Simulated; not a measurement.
# CdNi3N, PBEsol: a self-consistent calculation at fixed positions

Program: an electronic-structure code (development build), plane waves with its own PAW datasets. The cell is disordered. It was generated, and needn't be a real material.

## Input

Lengths are in Å, energies in eV and positions fractional. Keys for the starting density, mixing and convergence are left out.

```yaml
crystal:
  lattice:
    - [4.265513, 0.143894, -0.859689]
    - [-0.244765, 4.231052, -1.049242]
    - [-0.231495, -0.460948, 3.750172]
  atoms:
    - { symbol: Cd, position: [0.740153, 0.391911, 0.239322] }
    - { symbol: Ni, position: [0.603213, 0.985012, 0.532885] }
    - { symbol: Ni, position: [0.056888, 0.821743, 0.13189] }
    - { symbol: Ni, position: [0.162633, 0.189472, 0.814512] }
    - { symbol: "N", position: [0.329427, 0.592281, 0.522892] }
kpoints:
  mp_grid: { grid: [4, 5, 5], shift: [0.0, 0.0, 0.0] }
magnetization:
  spin_polarized: false
scf:
  occupations: { method: fermi_dirac }
  lower_state_search: "off"
hamiltonian:
  pseudopotentials: { kind: paw }
  xc: pbesol
basis:
  ecutwfc: 420
```

## Result

- Free energy: -25973.5417 eV per cell, -5194.7083 eV per atom (its zero depends on the PAW datasets)
- Energy extrapolated to zero smearing: -25973.4280 eV per cell
- Valence electrons: 79
- k-points at the start of the run: 51
- Spin: not polarised

Electrons near each atom are the smooth valence density's integral over a sphere (radii in Å: Cd 1.40, Ni 1.38, N 1.02). The spheres may overlap, only waves up to 11 Å⁻¹ are summed, and the values aren't ionic charges.

| Atom | Electrons |
|---|---|
| Cd 1 | 19.06 |
| Ni 2 | 17.73 |
| Ni 3 | 17.58 |
| Ni 4 | 17.58 |
| N 5 | 4.44 |

Long-wave Fourier components of the smooth valence density, as its integral over the cell times exp(-iG·r), in electrons:

| h k l | d, Å | Re | Im |
|---|---|---|---|
| 1 0 0 | 4.193 | 7.26 | 3.25 |
| 0 1 0 | 4.074 | 11.9 | -6.78 |
| 0 0 1 | 3.413 | -1.29 | -8.39 |
| 0 1 -1 | 3.253 | -17.3 | -14.1 |
| 1 0 -1 | 3.082 | 4.19 | -7.57 |
| 1 -1 0 | 3.037 | -3.39 | -9.75 |
| 1 1 -1 | 2.856 | 6.91 | 18.0 |
| 1 1 0 | 2.819 | 1.89 | -2.57 |
| 1 -1 1 | 2.356 | -7.96 | -3.63 |
| 1 0 1 | 2.355 | 36.3 | -14.8 |
| 0 1 1 | 2.249 | 5.66 | 10.4 |
| 1 -1 -1 | 2.190 | 33.1 | -30.6 |
| 0 2 -1 | 2.115 | -41.7 | 5.38 |
| 2 0 0 | 2.096 | -4.57 | -26.7 |

This state isn't known to be the ground state.
